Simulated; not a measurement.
# Mn2Br6Cs2Cl, a composed functional: a self-consistent calculation at fixed positions

Program: an electronic-structure code (development build), plane waves with its own PAW datasets. The cell is a crystal's, with a point defect. It was generated, and needn't be a real material.

## Input

Lengths are in Å, energies in eV and positions fractional. Keys for the starting density, mixing and convergence are left out.

```yaml
crystal:
  lattice:
    - [3.993848, 6.465891, 0.018636]
    - [-4.101157, 6.527846, -0.082229]
    - [0.086314, -0.031419, 6.718167]
  atoms:
    - { symbol: Mn, position: [0.993673, 0.009648, 0.998655] }
    - { symbol: Mn, position: [0.002516, 0.998905, 0.499685] }
    - { symbol: Br, position: [0.15236, 0.146815, 0.253335] }
    - { symbol: Br, position: [0.852846, 0.304105, 0.757805] }
    - { symbol: Br, position: [0.687548, 0.156237, 0.253114] }
    - { symbol: Br, position: [0.8555, 0.843664, 0.747139] }
    - { symbol: Br, position: [0.147714, 0.695995, 0.24338] }
    - { symbol: Br, position: [0.304683, 0.84011, 0.752433] }
    - { symbol: Cs, position: [0.330925, 0.331425, 0.745285] }
    - { symbol: Cs, position: [0.669993, 0.668038, 0.257748] }
    - { symbol: Cl, position: [0.376773, 0.379921, 0.234219] }
kpoints:
  mp_grid: { grid: [3, 3, 3], shift: [0.5, 0.5, 0.0] }
magnetization:
  spin_polarized: false
scf:
  occupations: { method: fermi_dirac }
  lower_state_search: "off"
hamiltonian:
  pseudopotentials: { kind: paw }
  xc: { exchange: r2scan, correlation: pbe }
basis:
  ecutwfc: 500
```

## Result

- Free energy: -37022.7170 eV per cell, -3365.7015 eV per atom (its zero depends on the PAW datasets)
- Energy extrapolated to zero smearing: -37022.5936 eV per cell
- Valence electrons: 97
- k-points at the start of the run: 14
- Spin: not polarised

Electrons near each atom are the smooth valence density's integral over a sphere (radii in Å: Mn 1.40, Br 1.40, Cs 1.40, Cl 1.28). The spheres may overlap, only waves up to 11 Å⁻¹ are summed, and the values aren't ionic charges.

| Atom | Electrons |
|---|---|
| Mn 1 | 14.06 |
| Mn 2 | 14.04 |
| Br 3 | 6.17 |
| Br 4 | 6.13 |
| Br 5 | 6.25 |
| Br 6 | 6.15 |
| Br 7 | 6.23 |
| Br 8 | 6.13 |
| Cs 9 | 6.69 |
| Cs 10 | 6.68 |
| Cl 11 | 6.41 |

Long-wave Fourier components of the smooth valence density, as its integral over the cell times exp(-iG·r), in electrons:

| h k l | d, Å | Re | Im |
|---|---|---|---|
| 0 1 0 | 6.918 | 25.7 | -4.66 |
| 1 0 0 | 6.821 | 26.4 | -4.26 |
| 0 0 1 | 6.716 | 0.35 | -5.77 |
| 1 1 0 | 6.496 | 30.1 | 5.72 |
| 0 1 -1 | 4.884 | 0.58 | -4.82 |
| 1 0 1 | 4.825 | -0.73 | 4.36 |
| 0 1 1 | 4.756 | -1.56 | 2.37 |
| 1 0 -1 | 4.747 | 0.72 | -4.06 |
| 1 1 -1 | 4.691 | -2.11 | 0.17 |
| 1 1 1 | 4.648 | 3.20 | 0.42 |
| 1 -1 0 | 4.046 | 29.9 | 0.43 |
| 1 2 0 | 3.844 | 27.4 | -4.32 |
| 2 1 0 | 3.794 | 27.4 | -3.83 |
| 1 -1 1 | 3.505 | -0.90 | -2.88 |

This state isn't known to be the ground state.
